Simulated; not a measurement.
# Sb2Yb2Rh2, PBE +U: a self-consistent calculation at fixed positions

Program: an electronic-structure code (development build), plane waves with its own PAW datasets. The cell is a known structure type with other elements put in, at an estimated volume. It was generated, and needn't be a real material.

## Input

Lengths are in Å, energies in eV and positions fractional. Keys for the starting density, mixing and convergence are left out.

```yaml
crystal:
  lattice:
    - [0.0, 3.1766322, 3.1766322]
    - [6.3532644, 0.0, 6.3532644]
    - [3.1766322, 3.1766322, 0.0]
  atoms:
    - { symbol: Sb, position: [0.5, 0.25, 0.5] }
    - { symbol: Sb, position: [0.5, 0.75, 0.5] }
    - { symbol: Yb, position: [0.0, 0.0, 0.0] }
    - { symbol: Yb, position: [0.0, 0.5, 0.0] }
    - { symbol: Rh, position: [0.25, 0.125, 0.25] }
    - { symbol: Rh, position: [0.25, 0.625, 0.25] }
kpoints:
  mp_grid: { grid: [5, 3, 5], shift: [0.5, 0.5, 0.5] }
magnetization:
  spin_polarized: true
scf:
  occupations: { method: fermi_dirac }
hamiltonian:
  pseudopotentials: { kind: paw }
  xc: pbe
  hubbard:
    projectors: all-electron-ortho-atomic
    sites: [{ species: Yb, l: f, u_eff: 6.42 }]
basis:
  ecutwfc: 420
```

## Result

- Free energy: -53367.0850 eV per cell, -8894.5142 eV per atom (its zero depends on the PAW datasets)
- Energy extrapolated to zero smearing: -53366.9837 eV per cell
- Valence electrons: 112
- k-points at the start of the run: 24
- Spin: collinear, with every site's spin moment under 0.01 μB

Electrons near each atom are the smooth valence density's integral over a sphere (radii in Å: Sb 1.40, Yb 1.40, Rh 1.40). The spheres may overlap, only waves up to 11 Å⁻¹ are summed, and the values aren't ionic charges.

| Atom | Electrons |
|---|---|
| Sb 1 | 13.27 |
| Sb 2 | 13.27 |
| Yb 3 | 22.39 |
| Yb 4 | 22.39 |
| Rh 5 | 16.48 |
| Rh 6 | 16.48 |

Long-wave Fourier components of the smooth valence density, as the integral over the cell of the density times exp(-iG·r), in electrons:

| h k l | d, Å | Re | Im |
|---|---|---|---|
| 0 2 0 | 3.668 | 16.1 | -24.9 |
| 1 0 0 | 3.668 | 16.1 | -24.9 |
| 0 0 1 | 3.668 | 16.1 | -24.9 |
| 1 2 1 | 3.668 | 16.1 | 24.9 |
| 0 2 1 | 3.177 | 30.2 | 0.00 |
| 1 0 1 | 3.177 | 30.3 | 0.00 |
| 1 2 0 | 3.177 | 30.2 | 0.00 |
| 1 -2 0 | 2.246 | 55.9 | 0.00 |
| 0 2 -1 | 2.246 | 55.9 | 0.00 |
| 1 0 -1 | 2.246 | 55.9 | 0.00 |
| 1 4 1 | 2.246 | 55.9 | 0.00 |
| 2 2 1 | 2.246 | 55.9 | 0.00 |
| 1 2 2 | 2.246 | 55.9 | 0.00 |
| 0 4 1 | 1.916 | 11.8 | 12.3 |

This state isn't known to be the ground state.
